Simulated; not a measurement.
# AgO2In, r2SCAN: a self-consistent calculation at fixed positions

Program: an electronic-structure code (development build), plane waves with its own PAW datasets. The cell is strained, with displaced atoms. It was generated, and needn't be a real material.

## Input

Lengths are in Å, energies in eV and positions fractional. Keys for the starting density, mixing and convergence are left out.

```yaml
crystal:
  lattice:
    - [1.691212, 2.850207, -0.008515]
    - [-1.656615, 2.830233, -0.033188]
    - [0.035848, -1.939717, 6.36457]
  atoms:
    - { symbol: Ag, position: [0.008392, 0.06249, 0.030414] }
    - { symbol: O, position: [0.086113, 0.144747, 0.32812] }
    - { symbol: O, position: [0.853538, 0.893469, 0.655035] }
    - { symbol: In, position: [0.420404, 0.542668, 0.507113] }
kpoints:
  mp_grid: { grid: [6, 6, 3], shift: [0.5, 0.0, 0.5] }
magnetization:
  spin_polarized: false
scf:
  occupations: { method: fermi_dirac, width: 0.0715 }
  lower_state_search: "off"
hamiltonian:
  pseudopotentials: { kind: paw }
  xc: r2scan
basis:
  ecutwfc: 500
```

## Result

- Free energy: -14351.9616 eV per cell, -3587.9904 eV per atom (its zero depends on the PAW datasets)
- Energy extrapolated to zero smearing: -14351.9616 eV per cell
- Valence electrons: 44
- k-points at the start of the run: 54
- Spin: not polarised

Electrons near each atom are the smooth valence density's integral over a sphere (radii in Å: Ag 1.40, O 0.95, In 1.40). The spheres may overlap, only waves up to 11 Å⁻¹ are summed, and the values aren't ionic charges.

| Atom | Electrons |
|---|---|
| Ag 1 | 18.17 |
| O 2 | 5.77 |
| O 3 | 5.71 |
| In 4 | 11.71 |

Long-wave Fourier components of the smooth valence density, as the integral over the cell of the density times exp(-iG·r), in electrons:

| h k l | d, Å | Re | Im |
|---|---|---|---|
| 0 0 1 | 6.350 | -0.18 | -3.07 |
| 0 0 2 | 3.175 | 15.8 | -6.08 |
| 1 0 0 | 2.869 | 12.2 | -2.85 |
| 0 1 0 | 2.828 | 10.3 | -3.44 |
| 1 1 -1 | 2.815 | 12.0 | -4.84 |
| 1 0 -1 | 2.769 | 19.3 | 5.46 |
| 0 1 -1 | 2.762 | 20.5 | -4.28 |
| 1 1 0 | 2.711 | 17.6 | -3.39 |
| 1 0 1 | 2.482 | 8.90 | -1.61 |
| 1 1 -2 | 2.455 | 9.59 | 1.55 |
| 0 1 1 | 2.435 | 7.31 | -7.25 |
| 0 1 -2 | 2.314 | -2.48 | 2.48 |
| 1 0 -2 | 2.301 | -2.13 | -0.58 |
| 1 1 1 | 2.261 | -3.93 | -7.64 |

This state isn't known to be the ground state.
